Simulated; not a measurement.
# SnTe, PBE: a self-consistent calculation at fixed positions

Program: an electronic-structure code (development build), plane waves with its own PAW datasets. The cell is a known structure type with other elements put in, at an estimated volume. It was generated, and needn't be a real material.

## Input

Lengths are in Å, energies in eV and positions fractional. Keys for the starting density, mixing and convergence are left out.

```yaml
crystal:
  lattice:
    - [0.0, 3.170273, 3.170273]
    - [3.170273, 0.0, 3.170273]
    - [3.170273, 3.170273, 0.0]
  atoms:
    - { symbol: Sn, position: [0.0, 0.0, 0.0] }
    - { symbol: Te, position: [0.5, 0.5, 0.5] }
kpoints:
  mp_grid: { grid: [5, 5, 5], shift: [0.0, 0.0, 0.0] }
magnetization:
  spin_polarized: false
scf:
  occupations: { method: fermi_dirac }
  lower_state_search: "off"
hamiltonian:
  pseudopotentials: { kind: paw }
  xc: pbe
basis:
  ecutwfc: 420
```

## Result

- Free energy: -13004.7428 eV per cell, -6502.3714 eV per atom (its zero depends on the PAW datasets)
- Energy extrapolated to zero smearing: -13004.7406 eV per cell
- Valence electrons: 30
- k-points at the start of the run: 10
- Spin: not polarised

Electrons near each atom are the smooth valence density's integral over a sphere (radii in Å: Sn 1.40, Te 1.40). The spheres may overlap, only waves up to 11 Å⁻¹ are summed, and the values aren't ionic charges.

| Atom | Electrons |
|---|---|
| Sn 1 | 12.04 |
| Te 2 | 14.09 |

Long-wave Fourier components of the smooth valence density, as its integral over the cell times exp(-iG·r), in electrons:

| h k l | d, Å | Re | Im |
|---|---|---|---|
| 0 0 1 | 3.661 | -1.55 | 0.00 |
| 0 1 0 | 3.661 | -1.55 | 0.00 |
| 1 0 0 | 3.661 | -1.55 | 0.00 |
| 1 1 1 | 3.661 | -1.55 | 0.00 |
| 0 1 1 | 3.170 | 18.3 | 0.00 |
| 1 0 1 | 3.170 | 18.3 | 0.00 |
| 1 1 0 | 3.170 | 18.3 | 0.00 |
| 0 1 -1 | 2.242 | 12.9 | 0.00 |
| 1 0 -1 | 2.242 | 12.9 | 0.00 |
| 1 1 2 | 2.242 | 12.9 | 0.00 |
| 1 2 1 | 2.242 | 12.9 | 0.00 |
| 1 -1 0 | 2.242 | 12.9 | 0.00 |
| 2 1 1 | 2.242 | 12.9 | 0.00 |
| 0 1 2 | 1.912 | -0.67 | 0.00 |

This state isn't known to be the ground state.
